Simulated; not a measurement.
# I2Br6Cs2, a composed functional: a self-consistent calculation at fixed positions

Program: an electronic-structure code (development build), plane waves with its own PAW datasets. The cell is a known structure type with other elements put in, at an estimated volume. It was generated, and needn't be a real material.

## Input

Lengths are in Å, energies in eV and positions fractional. Keys for the starting density, mixing and convergence are left out.

```yaml
crystal:
  lattice:
    - [0.0, 8.081784, 0.0]
    - [8.081784, 0.0, 0.0]
    - [4.040892, 4.040892, -5.889009]
  atoms:
    - { symbol: I, position: [0.0, 0.0, 0.0] }
    - { symbol: I, position: [0.5, 0.5, 0.0] }
    - { symbol: Br, position: [0.222, 0.222, 0.0] }
    - { symbol: Br, position: [0.222, 0.778, 0.0] }
    - { symbol: Br, position: [0.778, 0.778, 0.0] }
    - { symbol: Br, position: [0.778, 0.222, 0.0] }
    - { symbol: Br, position: [0.7122, 0.7122, 0.5756] }
    - { symbol: Br, position: [0.2878, 0.2878, 0.4244] }
    - { symbol: Cs, position: [0.75, 0.25, 0.5] }
    - { symbol: Cs, position: [0.25, 0.75, 0.5] }
kpoints:
  mp_grid: { grid: [3, 3, 3], shift: [0.0, 0.0, 0.0] }
magnetization:
  spin_polarized: false
scf:
  occupations: { method: fermi_dirac, width: 0.046 }
  lower_state_search: "off"
hamiltonian:
  pseudopotentials: { kind: paw }
  xc: { exchange: r2scan, correlation: pbe }
basis:
  ecutwfc: 500
```

## Result

- Free energy: -43188.1567 eV per cell, -4318.8157 eV per atom (its zero depends on the PAW datasets)
- Energy extrapolated to zero smearing: -43188.1567 eV per cell
- Valence electrons: 94
- k-points at the start of the run: 6
- Spin: not polarised

Electrons near each atom are the smooth valence density's integral over a sphere (radii in Å: I 1.40, Br 1.40, Cs 1.40). The spheres may overlap, only waves up to 11 Å⁻¹ are summed, and the values aren't ionic charges.

| Atom | Electrons |
|---|---|
| I 1 | 15.14 |
| I 2 | 15.16 |
| Br 3 | 6.16 |
| Br 4 | 6.16 |
| Br 5 | 6.16 |
| Br 6 | 6.16 |
| Br 7 | 6.19 |
| Br 8 | 6.19 |
| Cs 9 | 6.68 |
| Cs 10 | 6.68 |

Long-wave Fourier components of the smooth valence density, as its integral over the cell times exp(-iG·r), in electrons:

| h k l | d, Å | Re | Im |
|---|---|---|---|
| 0 1 0 | 6.664 | 1.23 | 0.00 |
| 0 1 1 | 6.664 | 1.23 | 0.00 |
| 1 0 0 | 6.664 | 1.23 | 0.00 |
| 1 0 1 | 6.664 | 1.23 | 0.00 |
| 0 0 1 | 5.889 | 28.5 | 0.00 |
| 1 1 1 | 5.715 | 27.8 | 0.00 |
| 1 -1 0 | 5.715 | 27.8 | 0.00 |
| 1 1 0 | 4.101 | 27.0 | 0.00 |
| 1 1 2 | 4.101 | 27.0 | 0.00 |
| 1 -1 1 | 4.101 | 27.0 | 0.00 |
| 1 -1 -1 | 4.101 | 27.0 | 0.00 |
| 0 2 1 | 4.041 | 26.3 | 0.00 |
| 2 0 1 | 4.041 | 26.3 | 0.00 |
| 0 1 2 | 3.531 | 7.20 | 0.00 |

This state isn't known to be the ground state.
